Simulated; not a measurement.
# ZnWO6Sr2, a composed functional: a self-consistent calculation at fixed positions

Program: an electronic-structure code (development build), plane waves with its own PAW datasets. The cell is strained, with displaced atoms. It was generated, and needn't be a real material.

## Input

Lengths are in Å, energies in eV and positions fractional. Keys for the starting density, mixing and convergence are left out.

```yaml
crystal:
  lattice:
    - [-0.028137, 4.088896, 4.107387]
    - [4.103338, 0.018731, 4.060518]
    - [4.081274, 4.019963, 0.040796]
  atoms:
    - { symbol: Zn, position: [0.467918, 0.530428, 0.514881] }
    - { symbol: W, position: [0.017369, 0.006233, 0.958017] }
    - { symbol: O, position: [0.693562, 0.235153, 0.35547] }
    - { symbol: O, position: [0.29159, 0.738168, 0.264511] }
    - { symbol: O, position: [0.253486, 0.805672, 0.708019] }
    - { symbol: O, position: [0.726281, 0.30141, 0.684878] }
    - { symbol: O, position: [0.309805, 0.243467, 0.750269] }
    - { symbol: O, position: [0.741903, 0.70832, 0.250634] }
    - { symbol: Sr, position: [0.2262, 0.237412, 0.222611] }
    - { symbol: Sr, position: [0.785866, 0.748183, 0.7345] }
kpoints:
  mp_grid: { grid: [4, 4, 4], shift: [0.5, 0.5, 0.5] }
magnetization:
  spin_polarized: false
scf:
  occupations: { method: gaussian, width: 0.0238 }
  lower_state_search: "off"
hamiltonian:
  pseudopotentials: { kind: paw }
  xc:
    exchange: { pbe: { weight: 1.0, kappa: 1.091, mu: 0.1548 } }
    correlation: pbesol
basis:
  ecutwfc: 420
```

## Result

- Free energy: -24016.6996 eV per cell, -2401.6700 eV per atom (its zero depends on the PAW datasets)
- Energy extrapolated to zero smearing: -24016.6996 eV per cell
- Valence electrons: 82
- k-points at the start of the run: 32
- Spin: not polarised

Electrons near each atom are the smooth valence density's integral over a sphere (radii in Å: Zn 1.40, W 1.40, O 0.95, Sr 1.40). The spheres may overlap, only waves up to 11 Å⁻¹ are summed, and the values aren't ionic charges.

| Atom | Electrons |
|---|---|
| Zn 1 | 13.75 |
| W 2 | 12.21 |
| O 3 | 5.55 |
| O 4 | 5.66 |
| O 5 | 5.74 |
| O 6 | 5.61 |
| O 7 | 5.63 |
| O 8 | 5.57 |
| Sr 9 | 8.04 |
| Sr 10 | 8.03 |

Long-wave Fourier components of the smooth valence density, as its integral over the cell times exp(-iG·r), in electrons:

| h k l | d, Å | Re | Im |
|---|---|---|---|
| 1 0 0 | 4.757 | -3.54 | -2.96 |
| 1 1 1 | 4.713 | -10.1 | 1.55 |
| 0 1 0 | 4.684 | -0.10 | 1.25 |
| 0 0 1 | 4.650 | -7.03 | 3.93 |
| 0 1 1 | 4.106 | 17.2 | 2.29 |
| 1 1 0 | 4.063 | 16.5 | -2.74 |
| 1 0 1 | 4.044 | 17.3 | -1.65 |
| 1 -1 0 | 2.899 | 15.0 | -3.83 |
| 2 1 1 | 2.898 | 16.3 | 3.89 |
| 1 0 -1 | 2.890 | 16.4 | -4.63 |
| 1 2 1 | 2.886 | 15.5 | -0.05 |
| 1 1 2 | 2.864 | 15.9 | 4.91 |
| 0 1 -1 | 2.836 | 13.7 | -2.26 |
| 1 -1 -1 | 2.485 | -1.18 | -3.50 |

This state isn't known to be the ground state.
